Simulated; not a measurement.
# CrFe, PBE: a self-consistent calculation at fixed positions

Program: an electronic-structure code (development build), plane waves with its own PAW datasets. The cell is a known structure type with other elements put in, at an estimated volume. It was generated, and needn't be a real material.

## Input

Lengths are in Å, energies in eV and positions fractional. Keys for the starting density, mixing and convergence are left out.

```yaml
crystal:
  lattice:
    - [2.55583464, 0.0, 0.0]
    - [-1.27791732, 2.21341772, 0.0]
    - [0.0, 0.0, 4.14045211]
  atoms:
    - { symbol: Cr, position: [0.333333333, 0.666666667, 0.25], spin: 2.32, spin_axis: [-0.51839, -0.29487, -0.8027] }
    - { symbol: Fe, position: [0.666666667, 0.333333333, 0.75], spin: 3.1, spin_axis: [-0.42299, -0.75002, 0.50847] }
kpoints:
  mp_grid: { grid: [8, 8, 4], shift: [0.0, 0.0, 0.5] }
magnetization:
  noncollinear: true
  spin_orbit: false
scf:
  occupations: { method: fermi_dirac }
hamiltonian:
  pseudopotentials: { kind: paw }
  xc: pbe
basis:
  ecutwfc: 420
```

## Result

The moments were held by a constraint that the input above leaves out: spin_locking {"lock_directions": true}.

- Free energy: -7857.8635 eV per cell, -3928.9318 eV per atom (its zero depends on the PAW datasets)
- Energy extrapolated to zero smearing: -7857.8208 eV per cell
- Valence electrons: 30
- k-points at the start of the run: 20
- Spin: spinor wavefunctions, with every site's spin moment under 0.01 μB

Electrons near each atom are the smooth valence density's integral over a sphere (radii in Å: Cr 1.40, Fe 1.40). The spheres may overlap, only waves up to 11 Å⁻¹ are summed, and the values aren't ionic charges.

| Atom | Electrons |
|---|---|
| Cr 1 | 13.84 |
| Fe 2 | 16.10 |

Long-wave Fourier components of the smooth valence density, as its integral over the cell times exp(-iG·r), in electrons:

| h k l | d, Å | Re | Im |
|---|---|---|---|
| 0 0 1 | 4.141 | 0.00 | 2.10 |
| 1 0 0 | 2.213 | -8.22 | 1.66 |
| 0 1 0 | 2.213 | -8.22 | -1.66 |
| 1 -1 0 | 2.213 | -8.22 | -1.66 |
| 0 0 2 | 2.070 | -15.4 | 0.00 |
| 1 0 1 | 1.952 | -12.5 | -0.89 |
| 1 0 -1 | 1.952 | 12.5 | 0.89 |
| 1 -1 1 | 1.952 | 12.5 | -0.89 |
| 1 -1 -1 | 1.952 | -12.5 | 0.89 |
| 0 1 1 | 1.952 | 12.5 | -0.89 |
| 0 1 -1 | 1.952 | -12.5 | 0.89 |
| 1 0 2 | 1.512 | 5.25 | -1.24 |
| 1 0 -2 | 1.512 | 5.25 | -1.24 |
| 0 1 2 | 1.512 | 5.25 | 1.24 |
